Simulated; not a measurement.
# W2, r2SCAN: a self-consistent calculation at fixed positions

Program: an electronic-structure code (development build), plane waves with its own PAW datasets. The cell is a known structure type with other elements put in, at an estimated volume. It was generated, and needn't be a real material.

## Input

Lengths are in Å, energies in eV and positions fractional. Keys for the starting density, mixing and convergence are left out.

```yaml
crystal:
  lattice:
    - [1.7943718, 3.10794169, 0.0]
    - [-1.7943718, 3.10794169, 0.0]
    - [-1.7943718, 1.03597823, 3.13102268]
  atoms:
    - { symbol: W, position: [0.238, 0.524, 0.714] }
    - { symbol: W, position: [0.762, 0.476, 0.286] }
kpoints:
  mp_grid: { grid: [6, 7, 6], shift: [0.5, 0.0, 0.0] }
magnetization:
  spin_polarized: false
scf:
  occupations: { method: gaussian, width: 0.2579 }
  lower_state_search: "off"
hamiltonian:
  pseudopotentials: { kind: paw }
  xc: r2scan
basis:
  ecutwfc: 500
```

## Result

- Free energy: -20791.2561 eV per cell, -10395.6281 eV per atom (its zero depends on the PAW datasets)
- Energy extrapolated to zero smearing: -20791.2268 eV per cell
- Valence electrons: 28
- k-points at the start of the run: 126
- Spin: not polarised

Electrons near each atom are the smooth valence density's integral over a sphere (radii in Å: W 1.40). The spheres may overlap, only waves up to 11 Å⁻¹ are summed, and the values aren't ionic charges.

| Atom | Electrons |
|---|---|
| W 1 | 12.88 |
| W 2 | 12.88 |

Long-wave Fourier components of the smooth valence density, as its integral over the cell times exp(-iG·r), in electrons:

| h k l | d, Å | Re | Im |
|---|---|---|---|
| 0 0 1 | 3.131 | -3.61 | 0.00 |
| 0 1 1 | 2.951 | 1.15 | 0.00 |
| 1 1 0 | 2.951 | 1.14 | 0.00 |
| 1 0 0 | 2.951 | 1.14 | 0.00 |
| 0 1 0 | 2.592 | -12.0 | 0.00 |
| 1 0 -1 | 2.592 | -12.0 | 0.00 |
| 1 1 1 | 2.592 | -12.0 | 0.00 |
| 0 1 2 | 1.874 | 6.48 | 0.00 |
| 1 0 1 | 1.874 | 6.47 | 0.00 |
| 1 1 -1 | 1.874 | 6.47 | 0.00 |
| 1 2 1 | 1.794 | 6.16 | 0.00 |
| 1 -1 -1 | 1.794 | 6.16 | 0.00 |
| 2 1 0 | 1.794 | 6.15 | 0.00 |
| 0 1 -1 | 1.608 | 1.64 | 0.00 |

This state isn't known to be the ground state.
